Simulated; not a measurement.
# RbRu, r2SCAN: a self-consistent calculation at fixed positions

Program: an electronic-structure code (development build), plane waves with its own PAW datasets. The cell is a known structure type with other elements put in, at an estimated volume. It was generated, and needn't be a real material.

## Input

Lengths are in Å, energies in eV and positions fractional. Keys for the starting density, mixing and convergence are left out.

```yaml
crystal:
  lattice:
    - [0.0, 3.17412, 3.17412]
    - [3.17412, 0.0, 3.17412]
    - [3.17412, 3.17412, 0.0]
  atoms:
    - { symbol: Rb, position: [0.0, 0.0, 0.0] }
    - { symbol: Ru, position: [0.5, 0.5, 0.5] }
kpoints:
  mp_grid: { grid: [5, 5, 5], shift: [0.0, 0.0, 0.0] }
magnetization:
  spin_polarized: false
scf:
  occupations: { method: fermi_dirac, width: 0.0373 }
  lower_state_search: "off"
hamiltonian:
  pseudopotentials: { kind: paw }
  xc: r2scan
basis:
  ecutwfc: 500
```

## Result

- Free energy: -9162.9119 eV per cell, -4581.4559 eV per atom (its zero depends on the PAW datasets)
- Energy extrapolated to zero smearing: -9162.8859 eV per cell
- Valence electrons: 25
- k-points at the start of the run: 10
- Spin: not polarised

Electrons near each atom are the smooth valence density's integral over a sphere (radii in Å: Rb 1.40, Ru 1.40). The spheres may overlap, only waves up to 11 Å⁻¹ are summed, and the values aren't ionic charges.

| Atom | Electrons |
|---|---|
| Rb 1 | 7.53 |
| Ru 2 | 14.78 |

Long-wave Fourier components of the smooth valence density, as its integral over the cell times exp(-iG·r), in electrons:

| h k l | d, Å | Re | Im |
|---|---|---|---|
| 0 0 1 | 3.665 | -6.19 | 0.00 |
| 0 1 0 | 3.665 | -6.19 | 0.00 |
| 1 0 0 | 3.665 | -6.19 | 0.00 |
| 1 1 1 | 3.665 | -6.19 | 0.00 |
| 0 1 1 | 3.174 | 14.6 | 0.00 |
| 1 0 1 | 3.174 | 14.6 | 0.00 |
| 1 1 0 | 3.174 | 14.6 | 0.00 |
| 0 1 -1 | 2.244 | 9.57 | 0.00 |
| 1 0 -1 | 2.244 | 9.57 | 0.00 |
| 1 1 2 | 2.244 | 9.57 | 0.00 |
| 1 2 1 | 2.244 | 9.57 | 0.00 |
| 1 -1 0 | 2.244 | 9.57 | 0.00 |
| 2 1 1 | 2.244 | 9.57 | 0.00 |
| 0 1 2 | 1.914 | -3.88 | 0.00 |

This state isn't known to be the ground state.
